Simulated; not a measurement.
# K2Cu2Se8Gd4, PBE +U: a self-consistent calculation at fixed positions

Program: an electronic-structure code (development build), plane waves with its own PAW datasets. The cell is a known structure type with other elements put in, at an estimated volume. It was generated, and needn't be a real material.

## Input

Lengths are in Å, energies in eV and positions fractional. Keys for the starting density, mixing and convergence are left out.

```yaml
crystal:
  lattice:
    - [4.132508, 0.0, 0.0]
    - [2.066254, -7.07193, 0.0]
    - [0.0, 0.0, -14.324796]
  atoms:
    - { symbol: K, position: [0.10992, 0.78016, 0.75] }
    - { symbol: K, position: [0.89008, 0.21984, 0.25] }
    - { symbol: Cu, position: [0.83736, 0.32528, 0.75] }
    - { symbol: Cu, position: [0.16264, 0.67472, 0.25] }
    - { symbol: Se, position: [0.0, 0.0, 0.0] }
    - { symbol: Se, position: [0.0, 0.0, 0.5] }
    - { symbol: Gd, position: [0.36565, 0.2687, 0.93689] }
    - { symbol: Gd, position: [0.63435, 0.7313, 0.43689] }
    - { symbol: Gd, position: [0.63435, 0.7313, 0.06311] }
    - { symbol: Gd, position: [0.36565, 0.2687, 0.56311] }
    - { symbol: Se, position: [0.43027, 0.13946, 0.75] }
    - { symbol: Se, position: [0.56973, 0.86054, 0.25] }
    - { symbol: Se, position: [0.26354, 0.47292, 0.38928] }
    - { symbol: Se, position: [0.73646, 0.52708, 0.88928] }
    - { symbol: Se, position: [0.73646, 0.52708, 0.61072] }
    - { symbol: Se, position: [0.26354, 0.47292, 0.11072] }
kpoints:
  mp_grid: { grid: [5, 3, 2], shift: [0.0, 0.0, 0.5] }
magnetization:
  spin_polarized: false
scf:
  occupations: { method: fermi_dirac }
hamiltonian:
  pseudopotentials: { kind: paw }
  xc: pbe
  hubbard:
    projectors: all-electron-ortho-atomic
    sites: [{ species: Cu, l: d, u_eff: 6.81 }]
basis:
  ecutwfc: 420
```

## Result

- Free energy: -97401.6049 eV per cell, -6087.6003 eV per atom (its zero depends on the PAW datasets)
- Energy extrapolated to zero smearing: -97399.9260 eV per cell
- Valence electrons: 256
- k-points at the start of the run: 8
- Spin: not polarised

Electrons near each atom are the smooth valence density's integral over a sphere (radii in Å: K 1.40, Cu 1.40, Se 1.40, Gd 1.40). The spheres may overlap, only waves up to 11 Å⁻¹ are summed, and the values aren't ionic charges.

| Atom | Electrons |
|---|---|
| K 1 | 7.82 |
| K 2 | 7.82 |
| Cu 3 | 18.63 |
| Cu 4 | 18.63 |
| Se 5 | 15.05 |
| Se 6 | 15.05 |
| Gd 7 | 15.80 |
| Gd 8 | 15.80 |
| Gd 9 | 15.80 |
| Gd 10 | 15.80 |
| Se 11 | 15.15 |
| Se 12 | 15.15 |
| Se 13 | 15.13 |
| Se 14 | 15.13 |
| Se 15 | 15.13 |
| Se 16 | 15.13 |

Eigenvalues of the Hubbard occupation matrices (for one spin):

- Cu 3 3d: 0.98 0.98 0.99 0.99 0.99
- Cu 4 3d: 0.98 0.98 0.99 0.99 0.99

Long-wave Fourier components of the smooth valence density, as its integral over the cell times exp(-iG·r), in electrons:

| h k l | d, Å | Re | Im |
|---|---|---|---|
| 0 0 2 | 7.162 | 3.69 | 0.00 |
| 0 1 0 | 7.072 | -30.7 | 0.00 |
| 0 1 1 | 6.341 | 56.5 | 0.00 |
| 0 1 -1 | 6.341 | -56.5 | 0.00 |
| 0 1 2 | 5.032 | 8.44 | 0.00 |
| 0 1 -2 | 5.032 | 8.44 | 0.00 |
| 1 0 0 | 3.967 | -9.28 | 0.00 |
| 1 1 0 | 3.967 | -9.28 | 0.00 |
| 0 1 3 | 3.957 | 3.36 | 0.00 |
| 0 1 -3 | 3.957 | -3.36 | 0.00 |
| 1 0 1 | 3.823 | -26.4 | 0.00 |
| 1 0 -1 | 3.823 | 26.4 | 0.00 |
| 1 1 1 | 3.823 | 26.4 | 0.00 |
| 1 1 -1 | 3.823 | -26.4 | 0.00 |

This state isn't known to be the ground state.
